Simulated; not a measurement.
# SnHgK2Se4, RPBE: a self-consistent calculation at fixed positions

Program: an electronic-structure code (development build), plane waves with its own PAW datasets. The cell is a slab in vacuum. It was generated, and needn't be a real material.

## Input

Lengths are in Å, energies in eV and positions fractional. Keys for the starting density, mixing and convergence are left out.

```yaml
crystal:
  lattice:
    - [6.654803, 0.0, 0.0]
    - [1.477753, 10.667592, 0.0]
    - [0.0, 0.0, 19.02968041]
  atoms:
    - { symbol: Sn, position: [0.76676, 0.342642, 0.55332934] }
    - { symbol: Hg, position: [0.076599, 0.116685, 0.45341694] }
    - { symbol: K, position: [0.071975, 0.612036, 0.44667067] }
    - { symbol: K, position: [0.763649, 0.848264, 0.53583272] }
    - { symbol: Se, position: [0.60369, 0.57025, 0.48696335] }
    - { symbol: Se, position: [0.15484, 0.324723, 0.51935824] }
    - { symbol: Se, position: [0.253886, 0.892071, 0.50080219] }
    - { symbol: Se, position: [0.693944, 0.147893, 0.46586755] }
kpoints:
  mp_grid: { grid: [3, 2, 1], shift: [0.5, 0.5, 0.0] }
magnetization:
  spin_polarized: false
scf:
  occupations: { method: fermi_dirac }
  lower_state_search: "off"
hamiltonian:
  pseudopotentials: { kind: paw }
  xc: rpbe
efield:
  axis: 3
  dipole_correction: true
  amplitude: 0.121
basis:
  ecutwfc: 420
```

## Result

- Free energy: -44848.2618 eV per cell, -5606.0327 eV per atom (its zero depends on the PAW datasets)
- Energy extrapolated to zero smearing: -44848.1017 eV per cell
- Valence electrons: 116
- k-points at the start of the run: 3
- Spin: not polarised

Electrons near each atom are the smooth valence density's integral over a sphere (radii in Å: Sn 1.40, Hg 1.40, K 1.40, Se 1.40). The spheres may overlap, only waves up to 11 Å⁻¹ are summed, and the values aren't ionic charges.

| Atom | Electrons |
|---|---|
| Sn 1 | 12.04 |
| Hg 2 | 18.56 |
| K 3 | 7.81 |
| K 4 | 7.80 |
| Se 5 | 14.82 |
| Se 6 | 14.90 |
| Se 7 | 14.81 |
| Se 8 | 14.90 |

Long-wave Fourier components of the smooth valence density, as its integral over the cell times exp(-iG·r), in electrons:

| h k l | d, Å | Re | Im |
|---|---|---|---|
| 0 0 1 | 19.030 | -112 | -4.83 |
| 0 1 0 | 10.668 | 5.78 | -21.6 |
| 0 0 2 | 9.515 | 99.5 | 9.03 |
| 0 1 1 | 9.305 | -5.95 | 15.3 |
| 0 1 -1 | 9.305 | -5.30 | 25.2 |
| 0 1 2 | 7.101 | 5.96 | -7.47 |
| 0 1 -2 | 7.101 | 4.39 | -25.6 |
| 1 0 0 | 6.592 | 15.5 | 3.72 |
| 0 0 3 | 6.343 | -82.0 | -12.1 |
| 1 0 1 | 6.229 | -18.0 | -6.17 |
| 1 0 -1 | 6.229 | -10.6 | 0.01 |
| 1 1 0 | 5.987 | 15.8 | -26.6 |
| 1 1 1 | 5.711 | -14.3 | 22.9 |
| 1 1 -1 | 5.711 | -15.6 | 28.9 |

This state isn't known to be the ground state.
